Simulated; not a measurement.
# Si2Al2Sr, a composed functional: a self-consistent calculation at fixed positions

Program: an electronic-structure code (development build), plane waves with its own PAW datasets. The cell is a known structure type with other elements put in, at an estimated volume. It was generated, and needn't be a real material.

## Input

Lengths are in Å, energies in eV and positions fractional. Keys for the starting density, mixing and convergence are left out.

```yaml
crystal:
  lattice:
    - [2.417096, 4.186528, 0.0]
    - [-2.417096, 4.186528, 0.0]
    - [0.0, 0.0, 5.043678]
  atoms:
    - { symbol: Si, position: [0.3333, 0.3334, 0.0976] }
    - { symbol: Si, position: [0.6667, 0.6666, 0.9024] }
    - { symbol: Al, position: [0.3333, 0.3334, 0.4589] }
    - { symbol: Al, position: [0.6667, 0.6666, 0.5411] }
    - { symbol: Sr, position: [0.0, 0.0, 0.0] }
kpoints:
  mp_grid: { grid: [3, 3, 2], shift: [0, 0, 0] }
magnetization:
  spin_polarized: false
scf:
  occupations: { method: fermi_dirac, width: 0.0858 }
hamiltonian:
  pseudopotentials: { kind: paw }
  xc:
    exchange: pbe
    correlation: pbe
    exx: { coeff: 0.183, omega: 0.149 }
basis:
  ecutwfc: 420
```

## Result

The hybrid ran on the mesh above. Its free energy and density were then corrected to a 4×4×4 mesh, by adding the change that a PBE run showed between the two meshes.

- Free energy: -5885.2356 eV per cell, -1177.0471 eV per atom (its zero depends on the PAW datasets)
- Valence electrons: 24
- k-points at the start of the run: 8
- Spin: not polarised

Electrons near each atom are the smooth valence density's integral over a sphere (radii in Å: Si 1.40, Al 1.40, Sr 1.40). The spheres may overlap, only waves up to 11 Å⁻¹ are summed, and the values aren't ionic charges.

| Atom | Electrons |
|---|---|
| Si 1 | 3.67 |
| Si 2 | 3.67 |
| Al 3 | 2.52 |
| Al 4 | 2.52 |
| Sr 5 | 8.27 |

Long-wave Fourier components of the smooth valence density, as its integral over the cell times exp(-iG·r), in electrons:

| h k l | d, Å | Re | Im |
|---|---|---|---|
| 0 0 1 | 5.044 | 8.23 | 0.00 |
| 0 1 0 | 4.186 | 2.92 | 0.00 |
| 1 0 0 | 4.186 | 2.92 | 0.00 |
| 1 1 0 | 4.186 | 2.92 | 0.00 |
| 0 1 1 | 3.221 | 2.71 | 0.00 |
| 0 1 -1 | 3.221 | 6.41 | 0.00 |
| 1 0 1 | 3.221 | 2.71 | 0.00 |
| 1 0 -1 | 3.221 | 6.40 | 0.00 |
| 1 1 1 | 3.221 | 6.40 | 0.00 |
| 1 1 -1 | 3.221 | 2.71 | 0.00 |
| 0 0 2 | 2.522 | 3.78 | 0.00 |
| 1 2 0 | 2.417 | 4.41 | 0.00 |
| 1 -1 0 | 2.417 | 4.41 | 0.00 |
| 2 1 0 | 2.417 | 4.41 | 0.00 |

This state isn't known to be the ground state.
